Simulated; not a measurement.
# HgY, revPBE +U with spin-orbit coupling: a self-consistent calculation at fixed positions

Program: an electronic-structure code (development build), plane waves with its own PAW datasets. The cell is a known structure type with other elements put in, then strained and with its atoms displaced. It was generated, and needn't be a real material.

## Input

Lengths are in Å, energies in eV and positions fractional. Keys for the starting density, mixing and convergence are left out.

```yaml
crystal:
  lattice:
    - [3.839927, -0.069587, -0.077692]
    - [-0.069587, 3.872821, -0.074759]
    - [-0.077692, -0.074759, 3.708583]
  atoms:
    - { symbol: Hg, position: [0.02351, 0.997903, 0.954906] }
    - { symbol: "Y", position: [0.509419, 0.503263, 0.48654] }
kpoints:
  mp_grid: { grid: [5, 5, 5], shift: [0.0, 0.5, 0.5] }
magnetization:
  noncollinear: true
  spin_orbit: true
scf:
  occupations: { method: fermi_dirac, width: 0.1157 }
hamiltonian:
  pseudopotentials: { kind: paw_fr }
  xc: revpbe
  hubbard:
    projectors: all-electron-ortho-atomic
    sites: [{ species: Hg, l: d, u_eff: 3.98 }]
basis:
  ecutwfc: 420
```

## Result

- Free energy: -17719.5058 eV per cell, -8859.7529 eV per atom (its zero depends on the PAW datasets)
- Energy extrapolated to zero smearing: -17719.4642 eV per cell
- Valence electrons: 31
- k-points at the start of the run: 63
- Spin: spinor wavefunctions, with every site's spin moment under 0.01 μB

Electrons near each atom are the smooth valence density's integral over a sphere (radii in Å: Hg 1.40, Y 1.40). The spheres may overlap, only waves up to 11 Å⁻¹ are summed, and the values aren't ionic charges.

| Atom | Electrons |
|---|---|
| Hg 1 | 18.66 |
| Y 2 | 8.74 |

Eigenvalues of the Hubbard occupation matrices (spin and orbital together):

- Hg 1 5d: 0.98 0.98 0.99 0.99 0.99 0.99 0.99 0.99 1.00 1.00

Long-wave Fourier components of the smooth valence density, as its integral over the cell times exp(-iG·r), in electrons:

| h k l | d, Å | Re | Im |
|---|---|---|---|
| 0 1 0 | 3.869 | 8.28 | 0.34 |
| 1 0 0 | 3.836 | 8.12 | -1.80 |
| 0 0 1 | 3.704 | 7.63 | 3.55 |
| 1 -1 0 | 2.776 | 16.2 | -2.05 |
| 0 1 -1 | 2.731 | 15.6 | -3.54 |
| 1 0 -1 | 2.723 | 14.9 | -5.44 |
| 1 1 0 | 2.674 | 15.6 | -1.86 |
| 0 1 1 | 2.623 | 14.9 | 3.49 |
| 1 0 1 | 2.610 | 15.2 | 1.59 |
| 1 1 -1 | 2.230 | 4.72 | -3.07 |
| 1 -1 -1 | 2.223 | 4.58 | -3.42 |
| 1 -1 1 | 2.220 | 5.36 | 0.93 |
| 1 1 1 | 2.111 | 5.00 | 1.22 |
| 0 2 0 | 1.934 | 9.97 | 0.08 |

This state isn't known to be the ground state.
